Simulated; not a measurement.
# Li3Sb, a composed functional: a self-consistent calculation at fixed positions

Program: an electronic-structure code (development build), plane waves with its own PAW datasets. The cell matches entry 1537886 of the Crystallography Open Database, at 1.017 times its volume per atom.

## Input

Lengths are in Å, energies in eV and positions fractional. Keys for the starting density, mixing and convergence are left out.

```yaml
crystal:
  lattice:
    - [0.0, 3.304858, 3.304858]
    - [3.304858, 0.0, 3.304858]
    - [3.304858, 3.304858, 0.0]
  atoms:
    - { symbol: Li, position: [0.25, 0.25, 0.25] }
    - { symbol: Li, position: [0.75, 0.75, 0.75] }
    - { symbol: Sb, position: [0.0, 0.0, 0.0] }
    - { symbol: Li, position: [0.5, 0.5, 0.5] }
kpoints:
  mp_grid: { grid: [5, 5, 5], shift: [0.0, 0.0, 0.0] }
magnetization:
  spin_polarized: false
scf:
  occupations: { method: fermi_dirac }
  lower_state_search: "off"
hamiltonian:
  pseudopotentials: { kind: paw }
  xc: { exchange: rpw86, correlation: lda }
basis:
  ecutwfc: 420
```

## Result

- Free energy: -7221.6272 eV per cell, -1805.4068 eV per atom (its zero depends on the PAW datasets)
- Energy extrapolated to zero smearing: -7221.6271 eV per cell
- Valence electrons: 24
- k-points at the start of the run: 10
- Spin: not polarised

Electrons near each atom are the smooth valence density's integral over a sphere (radii in Å: Li 1.40, Sb 1.40). The spheres may overlap, only waves up to 11 Å⁻¹ are summed, and the values aren't ionic charges.

| Atom | Electrons |
|---|---|
| Li 1 | 2.68 |
| Li 2 | 2.68 |
| Sb 3 | 13.29 |
| Li 4 | 2.44 |

Long-wave Fourier components of the smooth valence density, as its integral over the cell times exp(-iG·r), in electrons:

| h k l | d, Å | Re | Im |
|---|---|---|---|
| 0 0 1 | 3.816 | 8.70 | 0.00 |
| 0 1 0 | 3.816 | 8.70 | 0.00 |
| 1 0 0 | 3.816 | 8.70 | 0.00 |
| 1 1 1 | 3.816 | 8.70 | 0.00 |
| 0 1 1 | 3.305 | 7.68 | 0.00 |
| 1 0 1 | 3.305 | 7.68 | 0.00 |
| 1 1 0 | 3.305 | 7.68 | 0.00 |
| 0 1 -1 | 2.337 | 11.7 | 0.00 |
| 1 0 -1 | 2.337 | 11.7 | 0.00 |
| 1 -1 0 | 2.337 | 11.7 | 0.00 |
| 1 2 1 | 2.337 | 11.7 | 0.00 |
| 2 1 1 | 2.337 | 11.7 | 0.00 |
| 1 1 2 | 2.337 | 11.7 | 0.00 |
| 0 1 2 | 1.993 | 4.22 | 0.00 |

This state isn't known to be the ground state.
